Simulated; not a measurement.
# YBaFe2O5, r2SCAN: a self-consistent calculation at fixed positions

Program: an electronic-structure code (development build), plane waves with its own PAW datasets. The cell is strained, with displaced atoms. It was generated, and needn't be a real material.

## Input

Lengths are in Å, energies in eV and positions fractional. Keys for the starting density, mixing and convergence are left out.

```yaml
crystal:
  lattice:
    - [3.948486, 0.007486, 0.012572]
    - [0.007449, 3.928509, -0.003307]
    - [0.024181, -0.006393, 7.639305]
  atoms:
    - { symbol: "Y", position: [0.00755, 0.987244, 0.497913] }
    - { symbol: Ba, position: [0.995122, 0.990414, 0.003792] }
    - { symbol: Fe, position: [0.488058, 0.500803, 0.270658] }
    - { symbol: Fe, position: [0.50935, 0.503921, 0.732949] }
    - { symbol: O, position: [0.495835, 0.490316, 0.998724] }
    - { symbol: O, position: [0.488163, 0.018806, 0.313012] }
    - { symbol: O, position: [0.511891, 0.001773, 0.692186] }
    - { symbol: O, position: [0.982893, 0.514023, 0.305831] }
    - { symbol: O, position: [0.015715, 0.50488, 0.683104] }
kpoints:
  mp_grid: { grid: [5, 5, 3], shift: [0.0, 0.5, 0.5] }
magnetization:
  spin_polarized: false
scf:
  occupations: { method: fermi_dirac }
  lower_state_search: "off"
hamiltonian:
  pseudopotentials: { kind: paw }
  xc: r2scan
basis:
  ecutwfc: 500
```

## Result

- Free energy: -21644.8640 eV per cell, -2404.9849 eV per atom (its zero depends on the PAW datasets)
- Energy extrapolated to zero smearing: -21644.6812 eV per cell
- Valence electrons: 83
- k-points at the start of the run: 38
- Spin: not polarised

Electrons near each atom are the smooth valence density's integral over a sphere (radii in Å: Y 1.40, Ba 1.40, Fe 1.40, O 0.95). The spheres may overlap, only waves up to 11 Å⁻¹ are summed, and the values aren't ionic charges.

| Atom | Electrons |
|---|---|
| Y 1 | 8.81 |
| Ba 2 | 7.36 |
| Fe 3 | 16.01 |
| Fe 4 | 15.98 |
| O 5 | 5.64 |
| O 6 | 5.71 |
| O 7 | 5.69 |
| O 8 | 5.70 |
| O 9 | 5.70 |

Long-wave Fourier components of the smooth valence density, as the integral over the cell of the density times exp(-iG·r), in electrons:

| h k l | d, Å | Re | Im |
|---|---|---|---|
| 0 0 1 | 7.639 | -7.62 | -0.31 |
| 1 0 0 | 3.948 | -18.9 | -0.47 |
| 0 1 0 | 3.929 | -19.0 | 0.87 |
| 0 0 2 | 3.820 | -22.7 | 0.31 |
| 1 0 1 | 3.517 | -5.24 | -0.08 |
| 1 0 -1 | 3.498 | -2.51 | 0.82 |
| 0 1 -1 | 3.496 | -3.30 | -0.50 |
| 0 1 1 | 3.491 | -4.18 | -0.58 |
| 1 1 0 | 2.790 | 16.5 | 1.70 |
| 1 -1 0 | 2.780 | 16.6 | -1.45 |
| 1 0 2 | 2.754 | 24.6 | -1.36 |
| 0 1 -2 | 2.741 | 23.9 | -0.07 |
| 1 0 -2 | 2.737 | 24.1 | 1.02 |
| 0 1 2 | 2.736 | 24.3 | 0.04 |

This state isn't known to be the ground state. Spin polarisation was switched off, and a magnetic state may lie much lower.
